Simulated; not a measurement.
# Eu2Rb2O4, r2SCAN with spin-orbit coupling: a self-consistent calculation at fixed positions

Program: an electronic-structure code (development build), plane waves with its own PAW datasets. The cell matches entry 1534331 of the Crystallography Open Database, at 0.997 times its volume per atom.

## Input

Lengths are in Å, energies in eV and positions fractional. Keys for the starting density, mixing and convergence are left out.

```yaml
crystal:
  lattice:
    - [3.568471, 0.0, 0.0]
    - [-3.568472, 2.060262, 13.007138]
    - [1.784236, -3.090394, 0.0]
  atoms:
    - { symbol: Eu, position: [0.5, 0.25, 0.5], spin: 7, spin_axis: [-0.74234, 0.5344, -0.40416] }
    - { symbol: Eu, position: [0.5, 0.75, 0.5], spin: 7, spin_axis: [-0.74234, 0.5344, -0.40416] }
    - { symbol: Rb, position: [0.0, 0.0, 0.0] }
    - { symbol: Rb, position: [0.0, 0.5, 0.0] }
    - { symbol: O, position: [0.22, 0.33, 0.22] }
    - { symbol: O, position: [0.22, 0.83, 0.22] }
    - { symbol: O, position: [0.78, 0.17, 0.78] }
    - { symbol: O, position: [0.78, 0.67, 0.78] }
kpoints:
  mp_grid: { grid: [6, 2, 6], shift: [0.5, 0.0, 0.5] }
magnetization:
  noncollinear: true
  spin_orbit: true
scf:
  occupations: { method: fermi_dirac }
hamiltonian:
  pseudopotentials: { kind: paw_fr }
  xc: r2scan
basis:
  ecutwfc: 500
```

## Result

- Free energy: -26355.8031 eV per cell, -3294.4754 eV per atom (its zero depends on the PAW datasets)
- Energy extrapolated to zero smearing: -26355.7780 eV per cell
- Valence electrons: 76
- k-points at the start of the run: 36
- Spin: spinor wavefunctions
- Total spin moment of the cell: about (-8.9, 6.4, -4.8) μB

Electrons near each atom are the smooth valence density's integral over a sphere (radii in Å: Eu 1.40, Rb 1.40, O 0.95). The spheres may overlap, only waves up to 11 Å⁻¹ are summed, and the values aren't ionic charges. The spin moments are the program's own, under a smooth weight round each atom that overlaps its neighbours', so an atom can show some of a neighbour's spin and they needn't add up to the total.

| Atom | Electrons | Spin moment (x, y, z), μB |
|---|---|---|
| Eu 1 | 14.89 | -4.32, 3.11, -2.35 |
| Eu 2 | 14.89 | -4.32, 3.11, -2.35 |
| Rb 3 | 7.49 | 0.00, 0.00, 0.00 |
| Rb 4 | 7.49 | 0.00, 0.00, 0.00 |
| O 5 | 5.70 | -0.04, 0.03, -0.02 |
| O 6 | 5.70 | -0.04, 0.03, -0.02 |
| O 7 | 5.70 | -0.04, 0.03, -0.02 |
| O 8 | 5.70 | -0.04, 0.03, -0.02 |

Long-wave Fourier components of the smooth valence density, as its integral over the cell times exp(-iG·r), in electrons:

| h k l | d, Å | Re | Im |
|---|---|---|---|
| 0 2 0 | 6.504 | -27.1 | 0.00 |
| 0 4 0 | 3.252 | 21.3 | 0.00 |
| 0 0 1 | 3.052 | -7.42 | 0.00 |
| 1 -2 1 | 3.052 | -7.42 | 0.00 |
| 1 0 0 | 3.052 | -7.42 | 0.00 |
| 0 2 -1 | 2.946 | 10.1 | 0.00 |
| 1 0 1 | 2.946 | 10.1 | 0.00 |
| 1 -2 0 | 2.946 | 10.1 | 0.00 |
| 0 2 1 | 2.611 | 35.8 | 0.00 |
| 1 -4 1 | 2.611 | 35.8 | 0.00 |
| 1 2 0 | 2.611 | 35.8 | 0.00 |
| 0 4 -1 | 2.423 | 2.81 | 0.00 |
| 1 2 1 | 2.423 | 2.81 | 0.00 |
| 1 -4 0 | 2.423 | 2.81 | 0.00 |

This state isn't known to be the ground state.
